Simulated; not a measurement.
# S4GeHgAg2, a composed functional: a self-consistent calculation at fixed positions

Program: an electronic-structure code (development build), plane waves with its own PAW datasets. The cell is a known structure type with other elements put in, at an estimated volume. It was generated, and needn't be a real material.

## Input

Lengths are in Å, energies in eV and positions fractional. Keys for the starting density, mixing and convergence are left out.

```yaml
crystal:
  lattice:
    - [0.0, 5.583751, 0.0]
    - [5.583751, 0.0, 0.0]
    - [2.791875, 2.791875, -5.363802]
  atoms:
    - { symbol: S, position: [0.4, 0.4, 0.7358] }
    - { symbol: S, position: [0.6, 0.1358, 0.2642] }
    - { symbol: S, position: [0.8642, 0.8642, 0.7358] }
    - { symbol: S, position: [0.1358, 0.6, 0.2642] }
    - { symbol: Ge, position: [0.5, 0.5, 0.0] }
    - { symbol: Hg, position: [0.0, 0.0, 0.0] }
    - { symbol: Ag, position: [0.75, 0.25, 0.5] }
    - { symbol: Ag, position: [0.25, 0.75, 0.5] }
kpoints:
  mp_grid: { grid: [2, 2, 2], shift: [0, 0, 0] }
magnetization:
  spin_polarized: false
scf:
  occupations: { method: fermi_dirac, width: 0.0992 }
hamiltonian:
  pseudopotentials: { kind: paw }
  xc:
    exchange: hjs_pbesol
    correlation: pbesol
    exx: { coeff: 0.167, omega: 0.251 }
basis:
  ecutwfc: 420
```

## Result

The hybrid ran on the mesh above. Its free energy and density were then corrected to a 4×4×4 mesh, by adding the change that a PBEsol run showed between the two meshes.

- Free energy: -36586.3827 eV per cell, -4573.2978 eV per atom (its zero depends on the PAW datasets)
- Valence electrons: 96
- k-points at the start of the run: 4
- Spin: not polarised

Electrons near each atom are the smooth valence density's integral over a sphere (radii in Å: S 1.32, Ge 1.40, Hg 1.40, Ag 1.40). The spheres may overlap, only waves up to 11 Å⁻¹ are summed, and the values aren't ionic charges.

| Atom | Electrons |
|---|---|
| S 1 | 5.50 |
| S 2 | 5.50 |
| S 3 | 5.50 |
| S 4 | 5.50 |
| Ge 5 | 13.04 |
| Hg 6 | 18.60 |
| Ag 7 | 18.44 |
| Ag 8 | 18.44 |

Long-wave Fourier components of the smooth valence density, as its integral over the cell times exp(-iG·r), in electrons:

| h k l | d, Å | Re | Im |
|---|---|---|---|
| 0 0 1 | 5.364 | -5.62 | 0.00 |
| 0 1 1 | 4.953 | 3.38 | 0.00 |
| 1 0 1 | 4.953 | 3.38 | 0.00 |
| 0 1 0 | 4.953 | 3.38 | 0.00 |
| 1 0 0 | 4.953 | 3.38 | 0.00 |
| 1 1 1 | 3.948 | -3.75 | 0.00 |
| 1 -1 0 | 3.948 | -3.75 | 0.00 |
| 1 1 2 | 3.180 | 49.2 | -11.3 |
| 1 1 0 | 3.180 | 49.2 | 11.3 |
| 1 -1 1 | 3.180 | 49.2 | 11.3 |
| 1 -1 -1 | 3.180 | 49.2 | -11.3 |
| 0 1 2 | 3.011 | 3.97 | 0.00 |
| 0 1 -1 | 3.011 | 3.97 | 0.00 |
| 1 0 2 | 3.011 | 3.97 | 0.00 |

This state isn't known to be the ground state.
